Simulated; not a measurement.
# Ge4Ba2Tb4, r2SCAN: a self-consistent calculation at fixed positions

Program: an electronic-structure code (development build), plane waves with its own PAW datasets. The cell is a known structure type with other elements put in, at an estimated volume. It was generated, and needn't be a real material.

## Input

Lengths are in Å, energies in eV and positions fractional. Keys for the starting density, mixing and convergence are left out.

```yaml
crystal:
  lattice:
    - [0.0, 4.604588, 0.0]
    - [5.809227, -2.302294, 0.0]
    - [-0.58317, 2.302294, -9.652495]
  atoms:
    - { symbol: Ge, position: [0.1442, 0.2288, 0.9404] }
    - { symbol: Ge, position: [0.8558, 0.7712, 0.0596] }
    - { symbol: Ba, position: [0.7728, 0.4146, 0.869] }
    - { symbol: Ba, position: [0.2272, 0.5854, 0.131] }
    - { symbol: Tb, position: [0.3138, 0.242, 0.6144] }
    - { symbol: Tb, position: [0.6862, 0.758, 0.3856] }
    - { symbol: Tb, position: [0.5027, 0.8313, 0.8259] }
    - { symbol: Tb, position: [0.4973, 0.1687, 0.1741] }
    - { symbol: Ge, position: [0.0056, 0.639, 0.6278] }
    - { symbol: Ge, position: [0.9944, 0.361, 0.3722] }
kpoints:
  mp_grid: { grid: [4, 3, 2], shift: [0.0, 0.5, 0.0] }
magnetization:
  spin_polarized: false
scf:
  occupations: { method: fermi_dirac, width: 0.0129 }
  lower_state_search: standard
hamiltonian:
  pseudopotentials: { kind: paw }
  xc: r2scan
basis:
  ecutwfc: 500
```

## Result

- Free energy: -68943.9721 eV per cell, -6894.3972 eV per atom (its zero depends on the PAW datasets)
- Energy extrapolated to zero smearing: -68943.9634 eV per cell
- Valence electrons: 152
- k-points at the start of the run: 14
- Spin: not polarised

Electrons near each atom are the smooth valence density's integral over a sphere (radii in Å: Ge 1.40, Ba 1.40, Tb 1.40). The spheres may overlap, only waves up to 11 Å⁻¹ are summed, and the values aren't ionic charges.

| Atom | Electrons |
|---|---|
| Ge 1 | 13.26 |
| Ge 2 | 13.26 |
| Ba 3 | 7.89 |
| Ba 4 | 7.89 |
| Tb 5 | 16.69 |
| Tb 6 | 16.69 |
| Tb 7 | 16.81 |
| Tb 8 | 16.81 |
| Ge 9 | 12.93 |
| Ge 10 | 12.93 |

Long-wave Fourier components of the smooth valence density, as its integral over the cell times exp(-iG·r), in electrons:

| h k l | d, Å | Re | Im |
|---|---|---|---|
| 0 0 1 | 9.652 | 7.98 | 0.00 |
| 0 1 0 | 5.799 | -7.90 | 0.00 |
| 0 1 -1 | 5.109 | 15.1 | 0.00 |
| 0 1 1 | 4.843 | 8.48 | 0.00 |
| 0 0 2 | 4.826 | 2.26 | 0.00 |
| 1 0 0 | 4.198 | -1.02 | 0.00 |
| 1 -1 1 | 4.198 | -1.01 | 0.00 |
| 1 0 1 | 4.159 | 9.58 | 0.00 |
| 1 -1 0 | 4.159 | 9.56 | 0.00 |
| 0 1 -2 | 3.825 | 5.11 | 0.00 |
| 0 1 2 | 3.604 | -12.8 | 0.00 |
| 1 0 -1 | 3.601 | -21.6 | 0.00 |
| 1 -1 2 | 3.601 | -21.6 | 0.00 |
| 1 0 2 | 3.527 | 0.25 | 0.00 |

This state isn't known to be the ground state.
